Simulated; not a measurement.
# Tl2RhC2O7, PBE: a self-consistent calculation at fixed positions

Program: an electronic-structure code (development build), plane waves with its own PAW datasets. The cell is a crystal's, with a point defect. It was generated, and needn't be a real material.

## Input

Lengths are in Å, energies in eV and positions fractional. Keys for the starting density, mixing and convergence are left out.

```yaml
crystal:
  lattice:
    - [-0.030145, 3.603535, 0.037927]
    - [3.540223, -0.030135, -0.015833]
    - [1.800626, 1.677538, -10.394354]
  atoms:
    - { symbol: Tl, position: [0.704641, 0.689441, 0.6213] }
    - { symbol: Tl, position: [0.32347, 0.308175, 0.376674] }
    - { symbol: Rh, position: [0.493402, 0.514957, 0.003357] }
    - { symbol: C, position: [0.902467, 0.911946, 0.186782] }
    - { symbol: C, position: [0.075613, 0.092546, 0.823385] }
    - { symbol: O, position: [0.25321, 0.768666, 0.487426] }
    - { symbol: O, position: [0.747266, 0.221801, 0.519554] }
    - { symbol: O, position: [0.655184, 0.900384, 0.131898] }
    - { symbol: O, position: [0.229497, 0.934477, 0.134324] }
    - { symbol: O, position: [0.781045, 0.089275, 0.871589] }
    - { symbol: O, position: [0.868456, 0.843606, 0.304981] }
    - { symbol: O, position: [0.124842, 0.107776, 0.709353] }
kpoints:
  mp_grid: { grid: [5, 5, 2], shift: [0.0, 0.5, 0.5] }
magnetization:
  spin_polarized: false
scf:
  occupations: { method: fermi_dirac }
  lower_state_search: "off"
hamiltonian:
  pseudopotentials: { kind: paw }
  xc: pbe
basis:
  ecutwfc: 420
```

## Result

- Free energy: -33742.5564 eV per cell, -2811.8797 eV per atom (its zero depends on the PAW datasets)
- Energy extrapolated to zero smearing: -33742.4177 eV per cell
- Valence electrons: 93
- k-points at the start of the run: 25
- Spin: not polarised

Electrons near each atom are the smooth valence density's integral over a sphere (radii in Å: Tl 1.40, Rh 1.40, C 1.06, O 0.95). The spheres may overlap, only waves up to 11 Å⁻¹ are summed, and the values aren't ionic charges.

| Atom | Electrons |
|---|---|
| Tl 1 | 11.48 |
| Tl 2 | 11.39 |
| Rh 3 | 15.84 |
| C 4 | 7.21 |
| C 5 | 6.26 |
| O 6 | 5.70 |
| O 7 | 5.72 |
| O 8 | 6.31 |
| O 9 | 6.14 |
| O 10 | 6.19 |
| O 11 | 6.04 |
| O 12 | 6.05 |

Long-wave Fourier components of the smooth valence density, as its integral over the cell times exp(-iG·r), in electrons:

| h k l | d, Å | Re | Im |
|---|---|---|---|
| 0 0 1 | 10.403 | -1.45 | -4.57 |
| 0 0 2 | 5.202 | 11.6 | -5.22 |
| 1 0 0 | 3.562 | -8.31 | 4.30 |
| 1 0 1 | 3.537 | -14.9 | 5.16 |
| 0 1 1 | 3.495 | 4.14 | -0.16 |
| 0 1 0 | 3.485 | 6.54 | 4.20 |
| 0 0 3 | 3.468 | 4.99 | -2.94 |
| 1 0 -1 | 3.225 | -2.40 | -1.95 |
| 1 0 2 | 3.170 | -10.7 | 2.33 |
| 0 1 2 | 3.164 | -1.95 | -2.93 |
| 0 1 -1 | 3.142 | -6.15 | 3.35 |
| 1 0 -2 | 2.752 | -23.6 | -2.91 |
| 0 1 3 | 2.708 | -27.3 | -1.83 |
| 1 0 3 | 2.696 | -28.2 | 0.44 |

This state isn't known to be the ground state.
